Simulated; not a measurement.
# Nb4Ir4Ge4, PBE: a self-consistent calculation at fixed positions

Program: an electronic-structure code (development build), plane waves with its own PAW datasets. The cell is strained, with displaced atoms. It was generated, and needn't be a real material.

## Input

Lengths are in Å, energies in eV and positions fractional. Keys for the starting density, mixing and convergence are left out.

```yaml
crystal:
  lattice:
    - [6.340253, -0.104334, 0.092085]
    - [-0.062911, 3.898806, 0.00497]
    - [0.105728, 0.009463, 7.459951]
  atoms:
    - { symbol: Nb, position: [0.969554, 0.297675, 0.678391] }
    - { symbol: Nb, position: [0.523945, 0.785689, 0.136573] }
    - { symbol: Nb, position: [0.464228, 0.25224, 0.83466] }
    - { symbol: Nb, position: [0.007828, 0.743382, 0.323992] }
    - { symbol: Ir, position: [0.376605, 0.262112, 0.445281] }
    - { symbol: Ir, position: [0.136699, 0.744247, 0.955221] }
    - { symbol: Ir, position: [0.847778, 0.224807, 0.068151] }
    - { symbol: Ir, position: [0.642238, 0.746052, 0.579679] }
    - { symbol: Ge, position: [0.73604, 0.246503, 0.380483] }
    - { symbol: Ge, position: [0.767988, 0.754813, 0.877828] }
    - { symbol: Ge, position: [0.21599, 0.239476, 0.12591] }
    - { symbol: Ge, position: [0.233149, 0.756338, 0.618411] }
kpoints:
  mp_grid: { grid: [3, 5, 3], shift: [0.0, 0.5, 0.5] }
magnetization:
  spin_polarized: false
scf:
  occupations: { method: fermi_dirac, width: 0.0629 }
  lower_state_search: "off"
hamiltonian:
  pseudopotentials: { kind: paw }
  xc: pbe
basis:
  ecutwfc: 420
```

## Result

- Free energy: -83134.3510 eV per cell, -6927.8626 eV per atom (its zero depends on the PAW datasets)
- Energy extrapolated to zero smearing: -83134.3179 eV per cell
- Valence electrons: 176
- k-points at the start of the run: 23
- Spin: not polarised

Electrons near each atom are the smooth valence density's integral over a sphere (radii in Å: Nb 1.40, Ir 1.40, Ge 1.40). The spheres may overlap, only waves up to 11 Å⁻¹ are summed, and the values aren't ionic charges.

| Atom | Electrons |
|---|---|
| Nb 1 | 11.41 |
| Nb 2 | 11.42 |
| Nb 3 | 11.33 |
| Nb 4 | 11.41 |
| Ir 5 | 16.23 |
| Ir 6 | 16.40 |
| Ir 7 | 16.40 |
| Ir 8 | 16.29 |
| Ge 9 | 13.83 |
| Ge 10 | 13.96 |
| Ge 11 | 13.85 |
| Ge 12 | 13.62 |

Long-wave Fourier components of the smooth valence density, as the integral over the cell of the density times exp(-iG·r), in electrons:

| h k l | d, Å | Re | Im |
|---|---|---|---|
| 0 0 1 | 7.458 | 3.41 | 1.10 |
| 1 0 0 | 6.336 | 2.82 | 3.08 |
| 1 0 1 | 4.899 | 14.8 | -2.44 |
| 1 0 -1 | 4.761 | 15.4 | 1.40 |
| 0 1 0 | 3.897 | 0.86 | 0.36 |
| 0 0 2 | 3.729 | 20.1 | -5.95 |
| 0 1 1 | 3.459 | -14.8 | -1.77 |
| 0 1 -1 | 3.449 | 24.5 | 6.42 |
| 1 -1 0 | 3.369 | -2.56 | -1.97 |
| 1 1 0 | 3.272 | -2.27 | 4.74 |
| 1 0 2 | 3.255 | -17.2 | -4.09 |
| 1 0 -2 | 3.174 | 9.50 | -0.14 |
| 2 0 0 | 3.168 | -18.4 | -3.02 |
| 1 -1 1 | 3.085 | 2.67 | 6.34 |

This state isn't known to be the ground state.
